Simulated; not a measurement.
# TbGe2Co2, r2SCAN: a self-consistent calculation at fixed positions

Program: an electronic-structure code (development build), plane waves with its own PAW datasets. The cell matches entry 1006162 of the Crystallography Open Database, at 1.017 times its volume per atom.

## Input

Lengths are in Å, energies in eV and positions fractional. Keys for the starting density, mixing and convergence are left out.

```yaml
crystal:
  lattice:
    - [-2.0006124, 2.0006124, 5.08072086]
    - [2.0006124, -2.0006124, 5.08072086]
    - [2.0006124, 2.0006124, -5.08072086]
  atoms:
    - { symbol: Tb, position: [0.0, 0.0, 0.0], spin: 6.0 }
    - { symbol: Ge, position: [0.3725, 0.3725, 0.0] }
    - { symbol: Ge, position: [0.6275, 0.6275, 0.0] }
    - { symbol: Co, position: [0.75, 0.25, 0.5], spin: -3.0 }
    - { symbol: Co, position: [0.25, 0.75, 0.5], spin: 3.0 }
kpoints:
  mp_grid: { grid: [5, 5, 6], shift: [0.5, 0.5, 0.5] }
magnetization:
  spin_polarized: true
scf:
  occupations: { method: fermi_dirac }
hamiltonian:
  pseudopotentials: { kind: paw }
  xc: r2scan
basis:
  ecutwfc: 500
```

## Result

- Free energy: -28828.5263 eV per cell, -5765.7053 eV per atom (its zero depends on the PAW datasets)
- Energy extrapolated to zero smearing: -28828.4774 eV per cell
- Valence electrons: 81
- k-points at the start of the run: 75 (the crystal's symmetry wasn't imposed)
- Spin: collinear
- Total spin moment of the cell: about 6.0 μB

Electrons near each atom are the smooth valence density's integral over a sphere (radii in Å: Tb 1.40, Ge 1.40, Co 1.39). The spheres may overlap, only waves up to 11 Å⁻¹ are summed, and the values aren't ionic charges. The spin moments are the program's own, from other spheres that don't overlap.

| Atom | Electrons | Spin moment, μB |
|---|---|---|
| Tb 1 | 16.70 | 6.01 |
| Ge 2 | 13.41 | -0.01 |
| Ge 3 | 13.41 | -0.01 |
| Co 4 | 16.84 | -1.01 |
| Co 5 | 16.84 | 0.99 |

Long-wave Fourier components of the smooth valence density, as its integral over the cell times exp(-iG·r), in electrons:

| h k l | d, Å | Re | Im |
|---|---|---|---|
| 1 1 -1 | 5.081 | -15.7 | 0.00 |
| 0 1 0 | 3.723 | -1.76 | 0.00 |
| 0 1 -1 | 3.723 | -1.75 | 0.00 |
| 1 0 0 | 3.723 | -1.75 | 0.00 |
| 1 0 -1 | 3.723 | -1.76 | 0.00 |
| 0 0 1 | 2.829 | 5.13 | 0.00 |
| 1 -1 0 | 2.829 | 5.13 | 0.00 |
| 1 2 -2 | 2.585 | 23.2 | 0.00 |
| 1 2 -1 | 2.585 | 23.2 | 0.00 |
| 2 1 -2 | 2.585 | 23.2 | 0.00 |
| 2 1 -1 | 2.585 | 23.2 | 0.00 |
| 2 2 -2 | 2.540 | 15.2 | 0.00 |
| 0 2 -1 | 2.472 | 31.6 | 0.00 |
| 1 1 0 | 2.472 | 31.6 | 0.00 |

This state isn't known to be the ground state. An open f shell has many self-consistent states, and a run often ends in a higher one.
